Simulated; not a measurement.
# Li6P6, a composed functional: a self-consistent calculation at fixed positions

Program: an electronic-structure code (development build), plane waves with its own PAW datasets. The cell is a known structure type with other elements put in, then strained and with its atoms displaced. It was generated, and needn't be a real material.

## Input

Lengths are in Å, energies in eV and positions fractional. Keys for the starting density, mixing and convergence are left out.

```yaml
crystal:
  lattice:
    - [-0.036455, 3.437143, 0.007999]
    - [7.051665, -1.794793, 0.020319]
    - [1.630066, -0.03783, -8.455917]
  atoms:
    - { symbol: Li, position: [0.099035, 0.148976, 0.905699] }
    - { symbol: Li, position: [0.933458, 0.858461, 0.09259] }
    - { symbol: Li, position: [0.620482, 0.253392, 0.578299] }
    - { symbol: Li, position: [0.380026, 0.743541, 0.425587] }
    - { symbol: Li, position: [0.716177, 0.500319, 0.707721] }
    - { symbol: Li, position: [0.279798, 0.507748, 0.282382] }
    - { symbol: P, position: [0.671223, 0.305441, 0.313512] }
    - { symbol: P, position: [0.342419, 0.682202, 0.700958] }
    - { symbol: P, position: [0.680613, 0.312524, 0.955548] }
    - { symbol: P, position: [0.344144, 0.676641, 0.04948] }
    - { symbol: P, position: [0.03046, 0.074601, 0.666251] }
    - { symbol: P, position: [0.962395, 0.932429, 0.32981] }
kpoints:
  mp_grid: { grid: [5, 3, 2], shift: [0.5, 0.5, 0.5] }
magnetization:
  spin_polarized: false
scf:
  occupations: { method: fermi_dirac }
  lower_state_search: "off"
hamiltonian:
  pseudopotentials: { kind: paw }
  xc: { exchange: { rpbe: 0.34, slater: 0.66 }, correlation: lyp }
basis:
  ecutwfc: 420
```

## Result

- Free energy: -5567.0226 eV per cell, -463.9186 eV per atom (its zero depends on the PAW datasets)
- Energy extrapolated to zero smearing: -5566.8825 eV per cell
- Valence electrons: 48
- k-points at the start of the run: 15
- Spin: not polarised

Electrons near each atom are the smooth valence density's integral over a sphere (radii in Å: Li 1.40, P 1.39). The spheres may overlap, only waves up to 11 Å⁻¹ are summed, and the values aren't ionic charges.

| Atom | Electrons |
|---|---|
| Li 1 | 3.44 |
| Li 2 | 3.34 |
| Li 3 | 3.38 |
| Li 4 | 3.21 |
| Li 5 | 3.45 |
| Li 6 | 3.42 |
| P 7 | 4.11 |
| P 8 | 4.13 |
| P 9 | 4.11 |
| P 10 | 4.13 |
| P 11 | 4.12 |
| P 12 | 4.12 |

Long-wave Fourier components of the smooth valence density, as its integral over the cell times exp(-iG·r), in electrons:

| h k l | d, Å | Re | Im |
|---|---|---|---|
| 0 0 1 | 8.461 | -0.48 | 0.00 |
| 0 1 0 | 6.910 | -1.24 | -0.35 |
| 0 1 1 | 5.918 | 1.23 | -0.06 |
| 0 1 -1 | 4.923 | -4.12 | 0.44 |
| 0 0 2 | 4.231 | -2.44 | -0.14 |
| 0 1 2 | 3.950 | 5.68 | -0.14 |
| 0 2 0 | 3.455 | -4.55 | -0.81 |
| 0 2 1 | 3.429 | 5.76 | -0.15 |
| 1 -1 0 | 3.351 | 0.86 | 0.47 |
| 0 1 -2 | 3.342 | -0.66 | -0.57 |
| 1 0 0 | 3.319 | -0.33 | 0.00 |
| 1 -1 -1 | 3.170 | 0.36 | -0.20 |
| 1 0 1 | 3.133 | 1.39 | -0.68 |
| 1 -1 1 | 3.064 | 3.48 | 0.28 |

This state isn't known to be the ground state.
